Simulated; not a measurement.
# H16S8, a composed functional: a self-consistent calculation at fixed positions

Program: an electronic-structure code (development build), plane waves with its own PAW datasets. The cell is disordered. It was generated, and needn't be a real material.

## Input

Lengths are in Å, energies in eV and positions fractional. Keys for the starting density, mixing and convergence are left out.

```yaml
crystal:
  lattice:
    - [8.439892, 0.60662, 0.417203]
    - [0.667695, 7.214363, -0.356572]
    - [1.837106, 0.448681, 7.00269]
  atoms:
    - { symbol: H, position: [0.395169, 0.375497, 0.371041] }
    - { symbol: H, position: [0.4732, 0.629286, 0.288386] }
    - { symbol: H, position: [0.026085, 0.931113, 0.965867] }
    - { symbol: H, position: [0.154196, 0.319224, 0.453332] }
    - { symbol: H, position: [0.163421, 0.971692, 0.134343] }
    - { symbol: H, position: [0.047641, 0.149148, 0.787369] }
    - { symbol: H, position: [0.059589, 0.546232, 0.741833] }
    - { symbol: H, position: [0.164019, 0.823537, 0.70893] }
    - { symbol: H, position: [0.153915, 0.044151, 0.511336] }
    - { symbol: H, position: [0.916314, 0.449007, 0.521856] }
    - { symbol: H, position: [0.778785, 0.971471, 0.082325] }
    - { symbol: H, position: [0.931207, 0.984534, 0.673184] }
    - { symbol: H, position: [0.226214, 0.310588, 0.69173] }
    - { symbol: H, position: [0.782651, 0.734897, 0.723679] }
    - { symbol: H, position: [0.661088, 0.155019, 0.781531] }
    - { symbol: H, position: [0.946135, 0.612182, 0.020291] }
    - { symbol: S, position: [0.48565, 0.476314, 0.703811] }
    - { symbol: S, position: [0.444098, 0.003653, 0.220747] }
    - { symbol: S, position: [0.852981, 0.148428, 0.36589] }
    - { symbol: S, position: [0.706335, 0.393848, 0.02948] }
    - { symbol: S, position: [0.180136, 0.335596, 0.073921] }
    - { symbol: S, position: [0.428672, 0.950558, 0.760642] }
    - { symbol: S, position: [0.136994, 0.688299, 0.383704] }
    - { symbol: S, position: [0.738413, 0.722657, 0.371878] }
kpoints:
  mp_grid: { grid: [3, 3, 3], shift: [0.0, 0.0, 0.0] }
magnetization:
  spin_polarized: false
scf:
  occupations: { method: fermi_dirac, width: 0.0383 }
  lower_state_search: "off"
hamiltonian:
  pseudopotentials: { kind: paw }
  xc: { exchange: r2scan, correlation: pbe }
basis:
  ecutwfc: 500
```

## Result

- Free energy: -7449.4017 eV per cell, -310.3917 eV per atom (its zero depends on the PAW datasets)
- Energy extrapolated to zero smearing: -7449.3609 eV per cell
- Valence electrons: 64
- k-points at the start of the run: 14
- Spin: not polarised

Electrons near each atom are the smooth valence density's integral over a sphere (radii in Å: H 0.66, S 1.32). The spheres may overlap, only waves up to 11 Å⁻¹ are summed, and the values aren't ionic charges.

| Atom | Electrons |
|---|---|
| H 1 | 0.36 |
| H 2 | 0.35 |
| H 3 | 0.41 |
| H 4 | 0.38 |
| H 5 | 0.36 |
| H 6 | 0.37 |
| H 7 | 0.38 |
| H 8 | 0.36 |
| H 9 | 0.37 |
| H 10 | 0.37 |
| H 11 | 0.37 |
| H 12 | 0.38 |
| H 13 | 0.38 |
| H 14 | 0.38 |
| H 15 | 0.36 |
| H 16 | 0.37 |
| S 17 | 4.68 |
| S 18 | 4.71 |
| S 19 | 4.70 |
| S 20 | 4.71 |
| S 21 | 4.70 |
| S 22 | 4.70 |
| S 23 | 4.72 |
| S 24 | 4.69 |

Long-wave Fourier components of the smooth valence density, as the integral over the cell of the density times exp(-iG·r), in electrons:

| h k l | d, Å | Re | Im |
|---|---|---|---|
| 1 0 0 | 7.971 | -2.59 | -0.48 |
| 0 1 0 | 7.159 | -0.19 | -1.53 |
| 0 0 1 | 6.909 | -2.35 | -5.77 |
| 1 0 1 | 6.237 | 0.44 | -6.72 |
| 1 1 0 | 5.797 | -1.74 | -2.22 |
| 0 1 -1 | 5.002 | -1.63 | -5.44 |
| 1 1 1 | 4.986 | -1.62 | 0.24 |
| 1 -1 0 | 4.954 | -1.28 | -0.70 |
| 0 1 1 | 4.942 | -0.62 | -9.13 |
| 1 0 -1 | 4.580 | -4.89 | 4.08 |
| 1 -1 1 | 4.463 | 0.71 | -0.38 |
| 1 1 -1 | 4.042 | -3.32 | -6.23 |
| 2 0 1 | 4.018 | -2.49 | 4.60 |
| 2 0 0 | 3.985 | -1.33 | -0.90 |

This state isn't known to be the ground state.
